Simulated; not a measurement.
# W2Cl8S2, PBE: a self-consistent calculation at fixed positions

Program: an electronic-structure code (development build), plane waves with its own PAW datasets. The cell is a slab in vacuum. It was generated, and needn't be a real material.

## Input

Lengths are in Å, energies in eV and positions fractional. Keys for the starting density, mixing and convergence are left out.

```yaml
crystal:
  lattice:
    - [8.569169, 0.0, 0.0]
    - [-3.853579, -8.241565, 0.0]
    - [0.0, 0.0, 12.413977]
  atoms:
    - { symbol: W, position: [0.883402, 0.911404, 0.338218] }
    - { symbol: W, position: [0.288942, 0.482057, 0.262329] }
    - { symbol: Cl, position: [0.534096, 0.229852, 0.035082] }
    - { symbol: Cl, position: [0.513141, 0.554443, 0.177564] }
    - { symbol: Cl, position: [0.145465, 0.087859, 0.254675] }
    - { symbol: Cl, position: [0.00774, 0.306738, 0.345701] }
    - { symbol: S, position: [0.808142, 0.641782, 0.325504] }
    - { symbol: S, position: [0.370876, 0.75747, 0.270776] }
    - { symbol: Cl, position: [0.773087, 0.270929, 0.180835] }
    - { symbol: Cl, position: [0.306165, 0.518106, 0.042456] }
    - { symbol: Cl, position: [0.934905, 0.048285, 0.114219] }
    - { symbol: Cl, position: [0.145014, 0.750844, 0.101973] }
kpoints:
  mp_grid: { grid: [3, 3, 1], shift: [0.5, 0.0, 0.0] }
magnetization:
  spin_polarized: false
scf:
  occupations: { method: fermi_dirac }
  lower_state_search: "off"
hamiltonian:
  pseudopotentials: { kind: paw }
  xc: pbe
basis:
  ecutwfc: 420
```

## Result

- Free energy: -31201.1215 eV per cell, -2600.0935 eV per atom (its zero depends on the PAW datasets)
- Energy extrapolated to zero smearing: -31200.8736 eV per cell
- Valence electrons: 96
- k-points at the start of the run: 5
- Spin: not polarised

Electrons near each atom are the smooth valence density's integral over a sphere (radii in Å: W 1.40, Cl 1.28, S 1.32). The spheres may overlap, only waves up to 11 Å⁻¹ are summed, and the values aren't ionic charges.

| Atom | Electrons |
|---|---|
| W 1 | 12.01 |
| W 2 | 12.45 |
| Cl 3 | 5.94 |
| Cl 4 | 6.47 |
| Cl 5 | 6.17 |
| Cl 6 | 6.16 |
| S 7 | 5.15 |
| S 8 | 5.10 |
| Cl 9 | 5.94 |
| Cl 10 | 6.06 |
| Cl 11 | 6.03 |
| Cl 12 | 5.99 |

Long-wave Fourier components of the smooth valence density, as its integral over the cell times exp(-iG·r), in electrons:

| h k l | d, Å | Re | Im |
|---|---|---|---|
| 0 0 1 | 12.414 | 14.3 | -71.2 |
| 0 1 0 | 8.242 | -7.90 | 0.17 |
| 1 0 0 | 7.763 | 10.6 | -8.19 |
| 1 -1 0 | 7.438 | 17.4 | 17.9 |
| 0 1 1 | 6.866 | -2.88 | 0.04 |
| 0 1 -1 | 6.866 | -7.77 | -11.6 |
| 1 0 1 | 6.582 | -16.9 | -19.1 |
| 1 0 -1 | 6.582 | -5.33 | 2.86 |
| 1 -1 1 | 6.380 | 9.38 | -18.9 |
| 1 -1 -1 | 6.380 | -23.8 | 13.3 |
| 0 0 2 | 6.207 | -26.6 | -3.19 |
| 0 1 2 | 4.958 | -0.81 | 0.80 |
| 0 1 -2 | 4.958 | 9.08 | -8.10 |
| 1 0 2 | 4.848 | -12.4 | 14.7 |

This state isn't known to be the ground state.
